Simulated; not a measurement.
# Na2Be2Sb2, HSE06: a self-consistent calculation at fixed positions

Program: an electronic-structure code (development build), plane waves with its own PAW datasets. The cell is a known structure type with other elements put in, at an estimated volume. It was generated, and needn't be a real material.

## Input

Lengths are in Å, energies in eV and positions fractional. Keys for the starting density, mixing and convergence are left out.

```yaml
crystal:
  lattice:
    - [4.025363, 0.0, 0.0]
    - [-2.012682, 3.48607, 0.0]
    - [0.0, 0.0, 9.429045]
  atoms:
    - { symbol: Na, position: [0.0, 0.0, 0.0] }
    - { symbol: Na, position: [0.0, 0.0, 0.5] }
    - { symbol: Be, position: [0.3333, 0.6667, 0.75] }
    - { symbol: Be, position: [0.6666, 0.3333, 0.25] }
    - { symbol: Sb, position: [0.3333, 0.6667, 0.25] }
    - { symbol: Sb, position: [0.6666, 0.3333, 0.75] }
kpoints:
  mp_grid: { grid: [4, 4, 1], shift: [0, 0, 0] }
magnetization:
  spin_polarized: false
scf:
  occupations: { method: fermi_dirac }
hamiltonian:
  pseudopotentials: { kind: paw }
  xc: hse06
basis:
  ecutwfc: 420
```

## Result

The hybrid ran on the mesh above. Its free energy and density were then corrected to a 5×5×2 mesh, by adding the change that a PBE run showed between the two meshes.

- Free energy: -16137.7541 eV per cell, -2689.6257 eV per atom (its zero depends on the PAW datasets)
- Valence electrons: 52
- k-points at the start of the run: 7
- Spin: not polarised

Electrons near each atom are the smooth valence density's integral over a sphere (radii in Å: Na 1.40, Be 1.31, Sb 1.40). The spheres may overlap, only waves up to 11 Å⁻¹ are summed, and the values aren't ionic charges.

| Atom | Electrons |
|---|---|
| Na 1 | 8.23 |
| Na 2 | 8.23 |
| Be 3 | 2.02 |
| Be 4 | 2.02 |
| Sb 5 | 13.40 |
| Sb 6 | 13.40 |

Long-wave Fourier components of the smooth valence density, as its integral over the cell times exp(-iG·r), in electrons:

| h k l | d, Å | Re | Im |
|---|---|---|---|
| 0 0 2 | 4.715 | -10.9 | 0.00 |
| 0 1 0 | 3.486 | 3.23 | 0.00 |
| 1 -1 0 | 3.486 | 3.23 | 0.00 |
| 1 0 0 | 3.486 | 3.23 | 0.00 |
| 0 1 1 | 3.270 | 15.4 | 0.00 |
| 0 1 -1 | 3.270 | -15.4 | 0.00 |
| 1 -1 1 | 3.270 | 15.4 | 0.00 |
| 1 -1 -1 | 3.270 | -15.4 | 0.00 |
| 1 0 1 | 3.270 | -15.4 | 0.00 |
| 1 0 -1 | 3.270 | 15.4 | 0.00 |
| 0 1 2 | 2.803 | 21.8 | 0.00 |
| 0 1 -2 | 2.803 | 21.8 | 0.00 |
| 1 -1 2 | 2.803 | 21.8 | 0.00 |
| 1 -1 -2 | 2.803 | 21.8 | 0.00 |

This state isn't known to be the ground state.
